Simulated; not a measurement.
# Co2Ge2Ce2, a composed functional: a self-consistent calculation at fixed positions

Program: an electronic-structure code (development build), plane waves with its own PAW datasets. The cell matches entry 1528193 of the Crystallography Open Database, at 1.002 times its volume per atom.

## Input

Lengths are in Å, energies in eV and positions fractional. Keys for the starting density, mixing and convergence are left out.

```yaml
crystal:
  lattice:
    - [4.173058, 0.0, 0.0]
    - [0.0, 4.173058, 0.0]
    - [0.0, 0.0, 6.870035]
  atoms:
    - { symbol: Co, position: [0.0, 0.0, 0.0] }
    - { symbol: Co, position: [0.5, 0.5, 0.0] }
    - { symbol: Ge, position: [0.0, 0.5, 0.83] }
    - { symbol: Ge, position: [0.5, 0.0, 0.17] }
    - { symbol: Ce, position: [0.0, 0.5, 0.33] }
    - { symbol: Ce, position: [0.5, 0.0, 0.67] }
kpoints:
  mp_grid: { grid: [4, 4, 3], shift: [0.0, 0.0, 0.5] }
magnetization:
  spin_polarized: false
scf:
  occupations: { method: fermi_dirac }
  lower_state_search: standard
hamiltonian:
  pseudopotentials: { kind: paw }
  xc: { exchange: r2scan, correlation: pbesol }
basis:
  ecutwfc: 500
```

## Result

- Free energy: -32090.4596 eV per cell, -5348.4099 eV per atom (its zero depends on the PAW datasets)
- Energy extrapolated to zero smearing: -32090.2302 eV per cell
- Valence electrons: 86
- k-points at the start of the run: 12
- Spin: not polarised

Electrons near each atom are the smooth valence density's integral over a sphere (radii in Å: Co 1.39, Ge 1.40, Ce 1.40). The spheres may overlap, only waves up to 11 Å⁻¹ are summed, and the values aren't ionic charges.

| Atom | Electrons |
|---|---|
| Co 1 | 16.95 |
| Co 2 | 16.95 |
| Ge 3 | 13.37 |
| Ge 4 | 13.37 |
| Ce 5 | 9.33 |
| Ce 6 | 9.33 |

Long-wave Fourier components of the smooth valence density, as its integral over the cell times exp(-iG·r), in electrons:

| h k l | d, Å | Re | Im |
|---|---|---|---|
| 0 0 1 | 6.870 | 35.0 | 0.00 |
| 0 1 1 | 3.567 | 0.00 | -8.41 |
| 0 1 -1 | 3.567 | 0.00 | 8.41 |
| 1 0 1 | 3.567 | 0.00 | 8.41 |
| 1 0 -1 | 3.567 | 0.00 | -8.41 |
| 0 0 2 | 3.435 | 9.43 | 0.00 |
| 1 1 0 | 2.951 | -2.82 | 0.00 |
| 1 -1 0 | 2.951 | -2.82 | 0.00 |
| 1 1 1 | 2.711 | 18.8 | 0.00 |
| 1 1 -1 | 2.711 | 18.8 | 0.00 |
| 1 -1 1 | 2.711 | 18.8 | 0.00 |
| 1 -1 -1 | 2.711 | 18.8 | 0.00 |
| 0 1 2 | 2.652 | 0.00 | -21.1 |
| 0 1 -2 | 2.652 | 0.00 | 21.1 |

This state isn't known to be the ground state.
